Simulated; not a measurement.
# GeBaAl, PBE0: a self-consistent calculation at fixed positions

Program: an electronic-structure code (development build), plane waves with its own PAW datasets. The cell is a known structure type with other elements put in, at an estimated volume. It was generated, and needn't be a real material.

## Input

Lengths are in Å, energies in eV and positions fractional. Keys for the starting density, mixing and convergence are left out.

```yaml
crystal:
  lattice:
    - [0.0, 3.516729, 3.516729]
    - [3.516729, 0.0, 3.516729]
    - [3.516729, 3.516729, 0.0]
  atoms:
    - { symbol: Ge, position: [0.5, 0.5, 0.5] }
    - { symbol: Ba, position: [0.75, 0.75, 0.75] }
    - { symbol: Al, position: [0.25, 0.25, 0.25] }
kpoints:
  mp_grid: { grid: [3, 3, 3], shift: [0, 0, 0] }
magnetization:
  spin_polarized: false
scf:
  occupations: { method: fermi_dirac, width: 0.1394 }
hamiltonian:
  pseudopotentials: { kind: paw }
  xc: pbe0
basis:
  ecutwfc: 420
```

## Result

The hybrid ran on the mesh above. Its free energy and density were then corrected to a 5×5×5 mesh, by adding the change that a PBE run showed between the two meshes.

- Free energy: -10787.3660 eV per cell, -3595.7887 eV per atom (its zero depends on the PAW datasets)
- Valence electrons: 27
- k-points at the start of the run: 4
- Spin: not polarised

Electrons near each atom are the smooth valence density's integral over a sphere (radii in Å: Ge 1.40, Ba 1.40, Al 1.40). The spheres may overlap, only waves up to 11 Å⁻¹ are summed, and the values aren't ionic charges.

| Atom | Electrons |
|---|---|
| Ge 1 | 12.81 |
| Ba 2 | 7.43 |
| Al 3 | 1.71 |

Long-wave Fourier components of the smooth valence density, as the integral over the cell of the density times exp(-iG·r), in electrons:

| h k l | d, Å | Re | Im |
|---|---|---|---|
| 0 0 1 | 4.061 | -11.2 | 4.11 |
| 0 1 0 | 4.061 | -11.2 | 4.11 |
| 1 0 0 | 4.061 | -11.2 | 4.11 |
| 1 1 1 | 4.061 | -11.2 | -4.11 |
| 0 1 1 | 3.517 | 5.34 | 0.00 |
| 1 0 1 | 3.517 | 5.34 | 0.00 |
| 1 1 0 | 3.517 | 5.34 | 0.00 |
| 1 2 1 | 2.487 | 10.8 | 0.00 |
| 2 1 1 | 2.487 | 10.8 | 0.00 |
| 0 1 -1 | 2.487 | 10.8 | 0.00 |
| 1 0 -1 | 2.487 | 10.8 | 0.00 |
| 1 1 2 | 2.487 | 10.8 | 0.00 |
| 1 -1 0 | 2.487 | 10.8 | 0.00 |
| 0 1 2 | 2.121 | -7.54 | -1.42 |

This state isn't known to be the ground state.
